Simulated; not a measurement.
# Sr4N2Br2, a composed functional: a self-consistent calculation at fixed positions

Program: an electronic-structure code (development build), plane waves with its own PAW datasets. The cell is a known structure type with other elements put in, at an estimated volume, with no exact symmetry. It was generated, and needn't be a real material.

## Input

Lengths are in Å, energies in eV and positions fractional. Keys for the starting density, mixing and convergence are left out.

```yaml
crystal:
  lattice:
    - [5.99657305, 3.41367097, -0.05464285]
    - [-2.00464085, 3.42368806, 0.02854684]
    - [-0.07410597, -2.264221, 7.26067004]
  atoms:
    - { symbol: Sr, position: [0.127275, 0.345875, 0.68289] }
    - { symbol: Sr, position: [0.609953, 0.861135, 0.697496] }
    - { symbol: Sr, position: [0.401078, 0.171278, 0.30145] }
    - { symbol: Sr, position: [0.906125, 0.657622, 0.286374] }
    - { symbol: "N", position: [0.240261, 0.759255, 0.510006] }
    - { symbol: "N", position: [0.750151, 0.276042, 0.518667] }
    - { symbol: Br, position: [0.996751, 0.034128, 0.997337] }
    - { symbol: Br, position: [0.498527, 0.527977, 0.0178] }
kpoints:
  mp_grid: { grid: [3, 5, 3], shift: [0.5, 0.0, 0.0] }
magnetization:
  spin_polarized: false
scf:
  occupations: { method: fermi_dirac }
  lower_state_search: "off"
hamiltonian:
  pseudopotentials: { kind: paw }
  xc: { exchange: { rpbe: 0.47, b88: 0.53 }, correlation: lda }
basis:
  ecutwfc: 420
```

## Result

- Free energy: -20847.5448 eV per cell, -2605.9431 eV per atom (its zero depends on the PAW datasets)
- Energy extrapolated to zero smearing: -20847.5446 eV per cell
- Valence electrons: 64
- k-points at the start of the run: 23
- Spin: not polarised

Electrons near each atom are the smooth valence density's integral over a sphere (radii in Å: Sr 1.40, N 1.02, Br 1.40). The spheres may overlap, only waves up to 11 Å⁻¹ are summed, and the values aren't ionic charges.

| Atom | Electrons |
|---|---|
| Sr 1 | 8.15 |
| Sr 2 | 8.11 |
| Sr 3 | 8.10 |
| Sr 4 | 8.09 |
| N 5 | 4.71 |
| N 6 | 4.65 |
| Br 7 | 6.23 |
| Br 8 | 6.24 |

Long-wave Fourier components of the smooth valence density, as the integral over the cell of the density times exp(-iG·r), in electrons:

| h k l | d, Å | Re | Im |
|---|---|---|---|
| 0 0 1 | 7.265 | -8.78 | -0.18 |
| 1 0 0 | 6.798 | -0.13 | -0.78 |
| 1 0 -1 | 5.452 | -0.03 | 1.41 |
| 1 0 1 | 4.587 | 0.01 | 0.83 |
| 0 1 0 | 3.841 | -0.48 | -0.71 |
| 0 1 -1 | 3.813 | 0.06 | -0.68 |
| 0 0 2 | 3.632 | -1.94 | -4.08 |
| 1 0 -2 | 3.460 | 0.40 | -0.32 |
| 1 -1 0 | 3.425 | 0.83 | 0.33 |
| 2 0 0 | 3.399 | 3.74 | -0.88 |
| 1 1 -1 | 3.377 | -0.47 | -1.12 |
| 2 0 -1 | 3.304 | -5.58 | 5.58 |
| 1 -1 1 | 3.276 | -5.58 | 0.76 |
| 1 1 0 | 3.268 | -5.16 | 0.62 |

This state isn't known to be the ground state.
